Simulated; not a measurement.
# Hf2W4, r2SCAN: a self-consistent calculation at fixed positions

Program: an electronic-structure code (development build), plane waves with its own PAW datasets. The cell matches entry 1537908 of the Crystallography Open Database, at 1.020 times its volume per atom.

## Input

Lengths are in Å, energies in eV and positions fractional. Keys for the starting density, mixing and convergence are left out.

```yaml
crystal:
  lattice:
    - [0.0, 3.821019, 3.821019]
    - [3.821019, 0.0, 3.821019]
    - [3.821019, 3.821019, 0.0]
  atoms:
    - { symbol: Hf, position: [0.0, 0.0, 0.0] }
    - { symbol: Hf, position: [0.25, 0.25, 0.25] }
    - { symbol: W, position: [0.625, 0.625, 0.625] }
    - { symbol: W, position: [0.125, 0.625, 0.625] }
    - { symbol: W, position: [0.625, 0.625, 0.125] }
    - { symbol: W, position: [0.625, 0.125, 0.625] }
kpoints:
  mp_grid: { grid: [4, 4, 4], shift: [0.0, 0.0, 0.0] }
magnetization:
  spin_polarized: false
scf:
  occupations: { method: fermi_dirac }
  lower_state_search: "off"
hamiltonian:
  pseudopotentials: { kind: paw }
  xc: r2scan
basis:
  ecutwfc: 500
```

## Result

- Free energy: -73056.3984 eV per cell, -12176.0664 eV per atom (its zero depends on the PAW datasets)
- Energy extrapolated to zero smearing: -73056.3773 eV per cell
- Valence electrons: 108
- k-points at the start of the run: 8
- Spin: not polarised

Electrons near each atom are the smooth valence density's integral over a sphere (radii in Å: Hf 1.40, W 1.40). The spheres may overlap, only waves up to 11 Å⁻¹ are summed, and the values aren't ionic charges.

| Atom | Electrons |
|---|---|
| Hf 1 | 23.85 |
| Hf 2 | 23.85 |
| W 3 | 12.64 |
| W 4 | 12.64 |
| W 5 | 12.64 |
| W 6 | 12.64 |

Long-wave Fourier components of the smooth valence density, as its integral over the cell times exp(-iG·r), in electrons:

| h k l | d, Å | Re | Im |
|---|---|---|---|
| 0 1 0 | 4.412 | 6.69 | -6.69 |
| 1 0 0 | 4.412 | 6.69 | -6.69 |
| 0 0 1 | 4.412 | 6.69 | -6.69 |
| 1 1 1 | 4.412 | 6.69 | 6.69 |
| 1 -1 0 | 2.702 | 32.2 | 0.00 |
| 0 1 -1 | 2.702 | 32.2 | 0.00 |
| 1 0 -1 | 2.702 | 32.2 | 0.00 |
| 1 2 1 | 2.702 | 32.2 | 0.00 |
| 2 1 1 | 2.702 | 32.2 | 0.00 |
| 1 1 2 | 2.702 | 32.2 | 0.00 |
| 0 2 1 | 2.304 | 21.1 | 21.1 |
| 1 2 0 | 2.304 | 21.1 | 21.1 |
| 1 -1 1 | 2.304 | 21.1 | -21.1 |
| 1 -1 -1 | 2.304 | 21.1 | 21.1 |

This state isn't known to be the ground state.
